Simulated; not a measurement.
# Nd2NiO4, PBE +U: a self-consistent calculation at fixed positions

Program: an electronic-structure code (development build), plane waves with its own PAW datasets. The cell is strained, with displaced atoms. It was generated, and needn't be a real material.

## Input

Lengths are in Å, energies in eV and positions fractional. Keys for the starting density, mixing and convergence are left out.

```yaml
crystal:
  lattice:
    - [-0.025231, 3.811047, -0.023793]
    - [3.795244, -0.025231, -0.03733]
    - [1.944159, 1.930611, -6.242334]
  atoms:
    - { symbol: Nd, position: [0.268933, 0.3599, 0.311962], spin: 3.0 }
    - { symbol: Nd, position: [0.704638, 0.595819, 0.715334], spin: 3.0 }
    - { symbol: Ni, position: [0.996604, 0.022748, 0.981663], spin: 2.0 }
    - { symbol: O, position: [0.506714, 0.974892, 0.002185] }
    - { symbol: O, position: [0.989573, 0.500773, 0.006308] }
    - { symbol: O, position: [0.226243, 0.167204, 0.639861] }
    - { symbol: O, position: [0.809816, 0.797665, 0.347277] }
kpoints:
  mp_grid: { grid: [5, 5, 3], shift: [0.5, 0.0, 0.0] }
magnetization:
  spin_polarized: true
scf:
  occupations: { method: fermi_dirac }
hamiltonian:
  pseudopotentials: { kind: paw }
  xc: pbe
  hubbard:
    sites:
      - { species: Nd, l: f, u_eff: 2.85 }
      - { species: Ni, l: d, u_eff: 3.7 }
    projectors: all-electron-ortho-atomic
basis:
  ecutwfc: 420
```

## Result

- Free energy: -22775.4236 eV per cell, -3253.6319 eV per atom (its zero depends on the PAW datasets)
- Energy extrapolated to zero smearing: -22775.3990 eV per cell
- Valence electrons: 70
- k-points at the start of the run: 38
- Spin: collinear
- Total spin moment of the cell: about 8.0 μB

Electrons near each atom are the smooth valence density's integral over a sphere (radii in Å: Nd 1.40, Ni 1.38, O 0.95). The spheres may overlap, only waves up to 11 Å⁻¹ are summed, and the values aren't ionic charges. The spin moments are the program's own, from other spheres that don't overlap.

| Atom | Electrons | Spin moment, μB |
|---|---|---|
| Nd 1 | 11.60 | 2.83 |
| Nd 2 | 11.53 | 2.96 |
| Ni 3 | 18.42 | 1.47 |
| O 4 | 5.73 | 0.03 |
| O 5 | 5.74 | 0.02 |
| O 6 | 5.70 | 0.02 |
| O 7 | 5.64 | 0.01 |

Long-wave Fourier components of the smooth valence density, as its integral over the cell times exp(-iG·r), in electrons:

| h k l | d, Å | Re | Im |
|---|---|---|---|
| 0 0 1 | 6.210 | 14.3 | 1.87 |
| 1 0 1 | 3.656 | 6.36 | 1.97 |
| 0 1 1 | 3.649 | 12.5 | 0.89 |
| 1 0 0 | 3.630 | 13.9 | 0.31 |
| 0 1 0 | 3.609 | 6.51 | -2.46 |
| 0 0 2 | 3.105 | 9.12 | 4.42 |
| 0 1 2 | 2.825 | 16.6 | 0.06 |
| 1 0 2 | 2.821 | 12.6 | 3.03 |
| 1 0 -1 | 2.787 | 16.7 | 2.56 |
| 0 1 -1 | 2.771 | 14.1 | -1.06 |
| 1 -1 0 | 2.707 | 21.7 | 0.26 |
| 1 1 1 | 2.671 | 23.3 | 1.19 |
| 1 -1 -1 | 2.486 | -9.11 | 2.14 |
| 1 -1 1 | 2.477 | 3.31 | 4.34 |

This state isn't known to be the ground state. An open f shell has many self-consistent states, and a run often ends in a higher one.
